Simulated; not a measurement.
# F8Sc2Li2, a composed functional: a self-consistent calculation at fixed positions

Program: an electronic-structure code (development build), plane waves with its own PAW datasets. The cell is disordered. It was generated, and needn't be a real material.

## Input

Lengths are in Å, energies in eV and positions fractional. Keys for the starting density, mixing and convergence are left out.

```yaml
crystal:
  lattice:
    - [5.129212, 1.060914, 0.231398]
    - [-0.964319, 4.637879, -3.579626]
    - [0.030182, 1.124575, 4.814635]
  atoms:
    - { symbol: F, position: [0.949384, 0.100541, 0.56472] }
    - { symbol: F, position: [0.831581, 0.783248, 0.599021] }
    - { symbol: F, position: [0.424598, 0.530805, 0.775964] }
    - { symbol: F, position: [0.576911, 0.4592, 0.435373] }
    - { symbol: F, position: [0.26835, 0.155024, 0.564719] }
    - { symbol: F, position: [0.689908, 0.93013, 0.426873] }
    - { symbol: F, position: [0.013785, 0.301353, 0.332885] }
    - { symbol: F, position: [0.43424, 0.287332, 0.867715] }
    - { symbol: Sc, position: [0.208075, 0.92549, 0.884404] }
    - { symbol: Sc, position: [0.840375, 0.511751, 0.960444] }
    - { symbol: Li, position: [0.69056, 0.094829, 0.112247] }
    - { symbol: Li, position: [0.318062, 0.627569, 0.249239] }
kpoints:
  mp_grid: { grid: [4, 4, 4], shift: [0.5, 0.0, 0.0] }
magnetization:
  spin_polarized: false
scf:
  occupations: { method: fermi_dirac, width: 0.0119 }
  lower_state_search: "off"
hamiltonian:
  pseudopotentials: { kind: paw }
  xc: { exchange: { pbe: 0.55, b88: 0.45 }, correlation: vwn5 }
basis:
  ecutwfc: 420
```

## Result

- Free energy: -11271.8046 eV per cell, -939.3171 eV per atom (its zero depends on the PAW datasets)
- Energy extrapolated to zero smearing: -11271.8036 eV per cell
- Valence electrons: 84
- k-points at the start of the run: 32
- Spin: not polarised

Electrons near each atom are the smooth valence density's integral over a sphere (radii in Å: F 0.96, Sc 1.40, Li 1.40). The spheres may overlap, only waves up to 11 Å⁻¹ are summed, and the values aren't ionic charges.

| Atom | Electrons |
|---|---|
| F 1 | 6.69 |
| F 2 | 6.70 |
| F 3 | 6.75 |
| F 4 | 6.72 |
| F 5 | 6.68 |
| F 6 | 6.72 |
| F 7 | 6.68 |
| F 8 | 6.77 |
| Sc 9 | 9.22 |
| Sc 10 | 9.15 |
| Li 11 | 2.70 |
| Li 12 | 2.65 |

Long-wave Fourier components of the smooth valence density, as its integral over the cell times exp(-iG·r), in electrons:

| h k l | d, Å | Re | Im |
|---|---|---|---|
| 0 1 0 | 5.414 | -0.87 | -8.12 |
| 1 0 0 | 5.219 | 0.24 | 3.26 |
| 0 0 1 | 4.490 | -10.5 | 12.3 |
| 0 1 -1 | 4.472 | -7.12 | 1.95 |
| 1 1 0 | 3.781 | 2.57 | -4.32 |
| 1 -1 0 | 3.734 | 18.2 | -4.90 |
| 1 0 1 | 3.569 | 5.65 | -11.9 |
| 1 -1 1 | 3.540 | -2.49 | -4.04 |
| 1 1 -1 | 3.268 | 6.17 | -5.75 |
| 1 0 -1 | 3.259 | -11.1 | -3.58 |
| 0 1 1 | 2.918 | -11.6 | 4.38 |
| 0 2 -1 | 2.903 | 2.49 | 0.33 |
| 0 2 0 | 2.707 | 8.20 | 2.86 |
| 1 1 1 | 2.622 | -0.03 | 2.02 |

This state isn't known to be the ground state.
